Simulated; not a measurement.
# HoPb3, a composed functional: a self-consistent calculation at fixed positions

Program: an electronic-structure code (development build), plane waves with its own PAW datasets. The cell is a known structure type with other elements put in, at an estimated volume. It was generated, and needn't be a real material.

## Input

Lengths are in Å, energies in eV and positions fractional. Keys for the starting density, mixing and convergence are left out.

```yaml
crystal:
  lattice:
    - [4.826672, 0.0, 0.0]
    - [0.0, 4.826672, 0.0]
    - [0.0, 0.0, 4.826672]
  atoms:
    - { symbol: Ho, position: [0.0, 0.0, 0.0] }
    - { symbol: Pb, position: [0.0, 0.5, 0.5] }
    - { symbol: Pb, position: [0.5, 0.0, 0.5] }
    - { symbol: Pb, position: [0.5, 0.5, 0.0] }
kpoints:
  mp_grid: { grid: [4, 4, 4], shift: [0.5, 0.5, 0.5] }
magnetization:
  spin_polarized: false
scf:
  occupations: { method: fermi_dirac }
  lower_state_search: standard
hamiltonian:
  pseudopotentials: { kind: paw }
  xc: { exchange: r2scan, correlation: pbe }
basis:
  ecutwfc: 500
```

## Result

- Free energy: -47084.9456 eV per cell, -11771.2364 eV per atom (its zero depends on the PAW datasets)
- Energy extrapolated to zero smearing: -47084.7516 eV per cell
- Valence electrons: 63
- k-points at the start of the run: 32 (the crystal's symmetry wasn't imposed)
- Spin: not polarised

Electrons near each atom are the smooth valence density's integral over a sphere (radii in Å: Ho 1.40, Pb 1.40). The spheres may overlap, only waves up to 11 Å⁻¹ are summed, and the values aren't ionic charges.

| Atom | Electrons |
|---|---|
| Ho 1 | 18.86 |
| Pb 2 | 12.05 |
| Pb 3 | 12.05 |
| Pb 4 | 12.05 |

Long-wave Fourier components of the smooth valence density, as its integral over the cell times exp(-iG·r), in electrons:

| h k l | d, Å | Re | Im |
|---|---|---|---|
| 0 0 1 | 4.827 | 6.48 | 0.00 |
| 0 1 0 | 4.827 | 6.48 | 0.00 |
| 1 0 0 | 4.827 | 6.48 | 0.00 |
| 0 1 1 | 3.413 | 6.11 | 0.00 |
| 0 1 -1 | 3.413 | 6.11 | 0.00 |
| 1 0 1 | 3.413 | 6.11 | 0.00 |
| 1 0 -1 | 3.413 | 6.11 | 0.00 |
| 1 1 0 | 3.413 | 6.11 | 0.00 |
| 1 -1 0 | 3.413 | 6.11 | 0.00 |
| 1 1 1 | 2.787 | 33.5 | 0.00 |
| 1 1 -1 | 2.787 | 33.5 | 0.00 |
| 1 -1 1 | 2.787 | 33.5 | 0.00 |
| 1 -1 -1 | 2.787 | 33.5 | 0.00 |
| 0 0 2 | 2.413 | 28.6 | 0.00 |

This state isn't known to be the ground state.
